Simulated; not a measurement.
# Pb3Lu, PBE: a self-consistent calculation at fixed positions

Program: an electronic-structure code (development build), plane waves with its own PAW datasets. The cell is disordered. It was generated, and needn't be a real material.

## Input

Lengths are in Å, energies in eV and positions fractional. Keys for the starting density, mixing and convergence are left out.

```yaml
crystal:
  lattice:
    - [5.211963, 0.429492, -0.087274]
    - [0.443353, 4.794235, 0.087609]
    - [-0.310592, 1.286017, 4.901786]
  atoms:
    - { symbol: Pb, position: [0.415681, 0.210781, 0.401146] }
    - { symbol: Pb, position: [0.305591, 0.643109, 0.733638] }
    - { symbol: Pb, position: [0.902884, 0.275364, 0.775057] }
    - { symbol: Lu, position: [0.75639, 0.70688, 0.167075] }
kpoints:
  mp_grid: { grid: [4, 4, 4], shift: [0.5, 0.0, 0.0] }
magnetization:
  spin_polarized: false
scf:
  occupations: { method: fermi_dirac }
  lower_state_search: "off"
hamiltonian:
  pseudopotentials: { kind: paw }
  xc: pbe
basis:
  ecutwfc: 420
```

## Result

- Free energy: -50451.2134 eV per cell, -12612.8033 eV per atom (its zero depends on the PAW datasets)
- Energy extrapolated to zero smearing: -50451.1751 eV per cell
- Valence electrons: 67
- k-points at the start of the run: 32
- Spin: not polarised

Electrons near each atom are the smooth valence density's integral over a sphere (radii in Å: Pb 1.40, Lu 1.40). The spheres may overlap, only waves up to 11 Å⁻¹ are summed, and the values aren't ionic charges.

| Atom | Electrons |
|---|---|
| Pb 1 | 12.10 |
| Pb 2 | 12.11 |
| Pb 3 | 12.14 |
| Lu 4 | 22.74 |

Long-wave Fourier components of the smooth valence density, as its integral over the cell times exp(-iG·r), in electrons:

| h k l | d, Å | Re | Im |
|---|---|---|---|
| 1 0 0 | 5.122 | -3.37 | 11.8 |
| 0 0 1 | 4.869 | 2.34 | -3.20 |
| 0 1 0 | 4.555 | -11.1 | 7.61 |
| 0 1 1 | 3.914 | 8.68 | 10.4 |
| 1 1 0 | 3.791 | -12.3 | -3.27 |
| 1 0 -1 | 3.735 | -8.91 | 6.71 |
| 1 0 1 | 3.353 | 23.9 | 21.5 |
| 1 1 1 | 3.240 | 0.19 | 21.3 |
| 1 -1 0 | 3.115 | 9.34 | -0.57 |
| 1 -1 -1 | 2.994 | 26.3 | 27.7 |
| 0 1 -1 | 2.942 | -14.7 | 14.9 |
| 1 1 -1 | 2.792 | -7.68 | -33.1 |
| 2 0 0 | 2.561 | -15.1 | 16.5 |
| 0 1 2 | 2.449 | 27.4 | -2.86 |

This state isn't known to be the ground state.
